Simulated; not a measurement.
# Ba6Tl2Sr2, r2SCAN: a self-consistent calculation at fixed positions

Program: an electronic-structure code (development build), plane waves with its own PAW datasets. The cell is a known structure type with other elements put in, then strained and with its atoms displaced. It was generated, and needn't be a real material.

## Input

Lengths are in Å, energies in eV and positions fractional. Keys for the starting density, mixing and convergence are left out.

```yaml
crystal:
  lattice:
    - [7.391549, -0.128382, 0.023618]
    - [-0.128382, 7.381793, -0.044662]
    - [0.020683, -0.039112, 6.460599]
  atoms:
    - { symbol: Ba, position: [0.992592, 0.496579, 0.493005] }
    - { symbol: Ba, position: [0.000238, 0.001206, 0.50335] }
    - { symbol: Ba, position: [0.496298, 0.985396, 0.490266] }
    - { symbol: Ba, position: [0.500519, 0.499822, 0.500283] }
    - { symbol: Ba, position: [0.247675, 0.245111, 0.819231] }
    - { symbol: Ba, position: [0.751598, 0.743014, 0.190897] }
    - { symbol: Tl, position: [0.242519, 0.256458, 0.276459] }
    - { symbol: Tl, position: [0.744307, 0.745997, 0.741964] }
    - { symbol: Sr, position: [0.252537, 0.756355, 0.002338] }
    - { symbol: Sr, position: [0.738868, 0.242097, 0.997952] }
kpoints:
  mp_grid: { grid: [3, 3, 3], shift: [0.0, 0.5, 0.0] }
magnetization:
  spin_polarized: false
scf:
  occupations: { method: fermi_dirac, width: 0.0282 }
  lower_state_search: "off"
hamiltonian:
  pseudopotentials: { kind: paw }
  xc: r2scan
basis:
  ecutwfc: 500
```

## Result

- Free energy: -65808.7631 eV per cell, -6580.8763 eV per atom (its zero depends on the PAW datasets)
- Energy extrapolated to zero smearing: -65808.7470 eV per cell
- Valence electrons: 106
- k-points at the start of the run: 14
- Spin: not polarised

Electrons near each atom are the smooth valence density's integral over a sphere (radii in Å: Ba 1.40, Tl 1.40, Sr 1.40). The spheres may overlap, only waves up to 11 Å⁻¹ are summed, and the values aren't ionic charges.

| Atom | Electrons |
|---|---|
| Ba 1 | 7.56 |
| Ba 2 | 7.57 |
| Ba 3 | 7.54 |
| Ba 4 | 7.58 |
| Ba 5 | 7.58 |
| Ba 6 | 7.62 |
| Tl 7 | 11.64 |
| Tl 8 | 11.62 |
| Sr 9 | 8.00 |
| Sr 10 | 8.00 |

Long-wave Fourier components of the smooth valence density, as its integral over the cell times exp(-iG·r), in electrons:

| h k l | d, Å | Re | Im |
|---|---|---|---|
| 1 0 0 | 7.388 | -0.40 | 0.20 |
| 0 1 0 | 7.378 | -0.15 | 0.52 |
| 0 0 1 | 6.460 | -10.9 | -0.72 |
| 1 -1 0 | 5.314 | 19.8 | 0.54 |
| 1 1 0 | 5.132 | -19.4 | -2.04 |
| 0 1 -1 | 4.889 | 8.99 | -0.22 |
| 1 0 1 | 4.878 | -9.27 | 0.04 |
| 1 0 -1 | 4.849 | 8.07 | 1.19 |
| 0 1 1 | 4.832 | -7.54 | 1.01 |
| 1 -1 1 | 4.130 | -9.65 | -0.08 |
| 1 -1 -1 | 4.078 | -10.7 | -1.48 |
| 1 1 -1 | 4.027 | 9.41 | 0.57 |
| 1 1 1 | 4.011 | 10.4 | 1.97 |
| 2 0 0 | 3.694 | -18.8 | -1.48 |

This state isn't known to be the ground state.
